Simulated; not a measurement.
# TlS, r2SCAN: a self-consistent calculation at fixed positions

Program: an electronic-structure code (development build), plane waves with its own PAW datasets. The system is an isolated atom, molecule or cluster in a periodic box.

## Input

Lengths are in Å, energies in eV and positions fractional. Keys for the starting density, mixing and convergence are left out.

```yaml
crystal:
  lattice:
    - [9.440929, 0.0, 0.0]
    - [0.0, 10.834537, 0.0]
    - [0.0, 0.0, 13.975656]
  atoms:
    - { symbol: Tl, position: [0.720509, 0.656523, 0.321526] }
    - { symbol: S, position: [0.846081, 0.741577, 0.495999] }
kpoints:
  mp_grid: { grid: [1, 1, 1], shift: [0.0, 0.0, 0.0] }
magnetization:
  spin_polarized: false
scf:
  occupations: { method: gaussian, width: 0.0215 }
  lower_state_search: "off"
hamiltonian:
  pseudopotentials: { kind: paw }
  xc: r2scan
basis:
  ecutwfc: 500
```

## Result

- Free energy: -12361.7496 eV per cell, -6180.8748 eV per atom (its zero depends on the PAW datasets)
- Energy extrapolated to zero smearing: -12361.7399 eV per cell
- Valence electrons: 19
- k-points at the start of the run: 1
- Spin: not polarised

Electrons near each atom are the smooth valence density's integral over a sphere (radii in Å: Tl 1.40, S 1.32). The spheres may overlap, only waves up to 11 Å⁻¹ are summed, and the values aren't ionic charges.

| Atom | Electrons |
|---|---|
| Tl 1 | 11.12 |
| S 2 | 4.93 |

Long-wave Fourier components of the smooth valence density, as its integral over the cell times exp(-iG·r), in electrons:

| h k l | d, Å | Re | Im |
|---|---|---|---|
| 0 0 1 | 13.976 | -11.4 | -11.1 |
| 0 1 0 | 10.835 | -6.96 | 15.9 |
| 1 0 0 | 9.441 | 1.12 | 16.3 |
| 0 1 1 | 8.563 | 11.9 | -4.05 |
| 0 1 -1 | 8.563 | -5.77 | -15.7 |
| 1 0 1 | 7.823 | 7.93 | -7.59 |
| 1 0 -1 | 7.823 | -12.5 | -11.3 |
| 1 1 0 | 7.118 | -12.6 | -5.00 |
| 1 -1 0 | 7.118 | 14.6 | -7.69 |
| 0 0 2 | 6.988 | -1.57 | 8.91 |
| 1 1 1 | 6.343 | 1.01 | 7.62 |
| 1 1 -1 | 6.343 | 14.6 | -6.55 |
| 1 -1 1 | 6.343 | -12.3 | -4.14 |
| 1 -1 -1 | 6.343 | -4.50 | 14.1 |

This state isn't known to be the ground state.
